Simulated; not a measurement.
# O4Zr2, a composed functional: a self-consistent calculation at fixed positions

Program: an electronic-structure code (development build), plane waves with its own PAW datasets. The cell is strained, with displaced atoms. It was generated, and needn't be a real material.

## Input

Lengths are in Å, energies in eV and positions fractional. Keys for the starting density, mixing and convergence are left out.

```yaml
crystal:
  lattice:
    - [3.6398404, -0.00213009, 0.00406083]
    - [-0.00213009, 3.6301948, -0.01271812]
    - [0.00585876, -0.01834905, 5.23603452]
  atoms:
    - { symbol: O, position: [0.99587187, 0.48857121, 0.04020753] }
    - { symbol: O, position: [0.99119151, 0.49937753, 0.54532876] }
    - { symbol: O, position: [0.47933887, 0.98885408, 0.47300632] }
    - { symbol: O, position: [0.52465169, 0.01544009, 0.94630352] }
    - { symbol: Zr, position: [0.99848286, 0.00633774, 0.00307612] }
    - { symbol: Zr, position: [0.51564476, 0.50838182, 0.49788022] }
kpoints:
  mp_grid: { grid: [3, 3, 2], shift: [0, 0, 0] }
magnetization:
  spin_polarized: false
scf:
  occupations: { method: methfessel_paxton, width: 0.014 }
hamiltonian:
  pseudopotentials: { kind: paw }
  xc:
    exchange: pbe
    correlation: pbe
    exx: { coeff: 0.429, omega: 0.11 }
basis:
  ecutwfc: 420
```

## Result

The hybrid ran on the mesh above. Its free energy and density were then corrected to a 5×5×4 mesh, by adding the change that a PBE run showed between the two meshes.

- Free energy: -10646.4026 eV per cell, -1774.4004 eV per atom (its zero depends on the PAW datasets)
- Valence electrons: 48
- k-points at the start of the run: 10
- Spin: not polarised

Electrons near each atom are the smooth valence density's integral over a sphere (radii in Å: O 0.95, Zr 1.40). The spheres may overlap, only waves up to 11 Å⁻¹ are summed, and the values aren't ionic charges.

| Atom | Electrons |
|---|---|
| O 1 | 6.08 |
| O 2 | 6.07 |
| O 3 | 6.08 |
| O 4 | 6.06 |
| Zr 5 | 11.75 |
| Zr 6 | 11.80 |

Long-wave Fourier components of the smooth valence density, as its integral over the cell times exp(-iG·r), in electrons:

| h k l | d, Å | Re | Im |
|---|---|---|---|
| 0 0 1 | 5.236 | -0.21 | 0.80 |
| 1 0 0 | 3.640 | 0.13 | 1.32 |
| 0 1 0 | 3.630 | -0.02 | -0.43 |
| 0 1 -1 | 2.993 | 11.3 | -2.16 |
| 1 0 1 | 2.992 | 11.5 | -0.02 |
| 1 0 -1 | 2.986 | 12.3 | 1.23 |
| 0 1 1 | 2.974 | 11.5 | -1.03 |
| 0 0 2 | 2.618 | 25.0 | -0.34 |
| 1 -1 0 | 2.572 | -6.96 | 0.00 |
| 1 1 0 | 2.569 | -6.78 | -1.33 |
| 1 -1 1 | 2.314 | 0.12 | 0.34 |
| 1 1 -1 | 2.309 | 0.69 | 2.79 |
| 1 1 1 | 2.303 | -0.27 | 1.16 |
| 1 -1 -1 | 2.302 | 0.13 | 2.00 |

This state isn't known to be the ground state.
